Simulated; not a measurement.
# Sc2Co4, r2SCAN: a self-consistent calculation at fixed positions

Program: an electronic-structure code (development build), plane waves with its own PAW datasets. The cell is a known structure type with other elements put in, then strained and with its atoms displaced. It was generated, and needn't be a real material.

## Input

Lengths are in Å, energies in eV and positions fractional. Keys for the starting density, mixing and convergence are left out.

```yaml
crystal:
  lattice:
    - [0.046802, 3.51621, 3.412299]
    - [3.462565, -0.038687, 3.497789]
    - [3.393084, 3.532219, 0.030794]
  atoms:
    - { symbol: Sc, position: [0.008815, 0.039316, 0.025779] }
    - { symbol: Sc, position: [0.278271, 0.287685, 0.206127] }
    - { symbol: Co, position: [0.630541, 0.630227, 0.612772] }
    - { symbol: Co, position: [0.149832, 0.623295, 0.63138] }
    - { symbol: Co, position: [0.669446, 0.675396, 0.108885] }
    - { symbol: Co, position: [0.593933, 0.135583, 0.709019] }
kpoints:
  mp_grid: { grid: [5, 5, 5], shift: [0.5, 0.5, 0.5] }
magnetization:
  spin_polarized: false
scf:
  occupations: { method: fermi_dirac }
  lower_state_search: "off"
hamiltonian:
  pseudopotentials: { kind: paw }
  xc: r2scan
basis:
  ecutwfc: 500
```

## Result

- Free energy: -24807.0911 eV per cell, -4134.5152 eV per atom (its zero depends on the PAW datasets)
- Energy extrapolated to zero smearing: -24806.9592 eV per cell
- Valence electrons: 90
- k-points at the start of the run: 63
- Spin: not polarised

Electrons near each atom are the smooth valence density's integral over a sphere (radii in Å: Sc 1.40, Co 1.39). The spheres may overlap, only waves up to 11 Å⁻¹ are summed, and the values aren't ionic charges.

| Atom | Electrons |
|---|---|
| Sc 1 | 9.64 |
| Sc 2 | 9.80 |
| Co 3 | 16.97 |
| Co 4 | 17.00 |
| Co 5 | 17.10 |
| Co 6 | 17.15 |

Long-wave Fourier components of the smooth valence density, as its integral over the cell times exp(-iG·r), in electrons:

| h k l | d, Å | Re | Im |
|---|---|---|---|
| 0 1 0 | 4.072 | -11.3 | 12.9 |
| 1 1 1 | 4.013 | -20.6 | -3.09 |
| 0 0 1 | 3.961 | -3.25 | 15.8 |
| 1 0 0 | 3.938 | -13.7 | 11.1 |
| 1 0 1 | 3.543 | 1.04 | -2.00 |
| 1 1 0 | 3.438 | -8.04 | 2.86 |
| 0 1 1 | 3.403 | 10.1 | -5.66 |
| 0 1 -1 | 2.487 | 11.8 | -4.18 |
| 1 -1 0 | 2.462 | 10.8 | 0.63 |
| 1 2 1 | 2.461 | 6.26 | -10.1 |
| 2 1 1 | 2.448 | 6.60 | -10.2 |
| 1 1 2 | 2.447 | 5.39 | -10.4 |
| 1 0 -1 | 2.378 | 7.47 | 9.72 |
| 1 -1 1 | 2.143 | 16.9 | -20.9 |

This state isn't known to be the ground state.
